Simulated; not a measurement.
# BrBi2O4Yb, PBE with spin-orbit coupling: a self-consistent calculation at fixed positions

Program: an electronic-structure code (development build), plane waves with its own PAW datasets. The cell is strained, with displaced atoms. It was generated, and needn't be a real material.

## Input

Lengths are in Å, energies in eV and positions fractional. Keys for the starting density, mixing and convergence are left out.

```yaml
crystal:
  lattice:
    - [3.740773, 0.009591, -0.029705]
    - [0.009591, 4.036209, 0.005406]
    - [-0.070463, 0.012823, 9.162633]
  atoms:
    - { symbol: Br, position: [0.983903, 0.049369, 0.488521] }
    - { symbol: Bi, position: [0.460735, 0.484772, 0.769068] }
    - { symbol: Bi, position: [0.491552, 0.521924, 0.291451] }
    - { symbol: O, position: [0.45675, 0.020202, 0.874416] }
    - { symbol: O, position: [0.93397, 0.567574, 0.829433] }
    - { symbol: O, position: [0.488322, 0.955205, 0.195883] }
    - { symbol: O, position: [0.114469, 0.456767, 0.122304] }
    - { symbol: Yb, position: [0.975906, 0.057801, 0.015937] }
kpoints:
  mp_grid: { grid: [5, 5, 2], shift: [0.0, 0.0, 0.5] }
magnetization:
  noncollinear: true
  spin_orbit: true
scf:
  occupations: { method: gaussian, width: 0.0129 }
hamiltonian:
  pseudopotentials: { kind: paw_fr }
  xc: pbe
basis:
  ecutwfc: 420
```

## Result

- Free energy: -43741.1780 eV per cell, -5467.6473 eV per atom (its zero depends on the PAW datasets)
- Energy extrapolated to zero smearing: -43741.1767 eV per cell
- Valence electrons: 85
- k-points at the start of the run: 25
- Spin: spinor wavefunctions, with every site's spin moment under 0.01 μB

Electrons near each atom are the smooth valence density's integral over a sphere (radii in Å: Br 1.40, Bi 1.40, O 0.95, Yb 1.40). The spheres may overlap, only waves up to 11 Å⁻¹ are summed, and the values aren't ionic charges.

| Atom | Electrons |
|---|---|
| Br 1 | 6.06 |
| Bi 2 | 13.24 |
| Bi 3 | 12.96 |
| O 4 | 5.73 |
| O 5 | 5.85 |
| O 6 | 5.72 |
| O 7 | 5.75 |
| Yb 8 | 22.24 |

Long-wave Fourier components of the smooth valence density, as its integral over the cell times exp(-iG·r), in electrons:

| h k l | d, Å | Re | Im |
|---|---|---|---|
| 0 0 1 | 9.162 | 27.4 | -2.66 |
| 0 0 2 | 4.581 | -2.78 | 5.85 |
| 0 1 0 | 4.036 | 2.30 | -6.13 |
| 1 0 0 | 3.740 | 1.83 | -2.73 |
| 0 1 1 | 3.697 | 14.4 | -9.59 |
| 0 1 -1 | 3.690 | 13.6 | -1.59 |
| 1 0 -1 | 3.482 | 16.3 | -0.96 |
| 1 0 1 | 3.444 | 13.7 | 0.39 |
| 0 0 3 | 3.054 | 1.05 | -5.60 |
| 0 1 2 | 3.033 | 28.3 | -14.5 |
| 0 1 -2 | 3.024 | 33.7 | -3.12 |
| 1 0 -2 | 2.920 | 36.0 | 13.7 |
| 1 0 2 | 2.875 | 30.5 | -5.66 |
| 1 1 0 | 2.750 | 14.9 | -2.11 |

A later search on this cell and these settings reached a state 23 meV per atom lower, so the state above isn't the ground state.
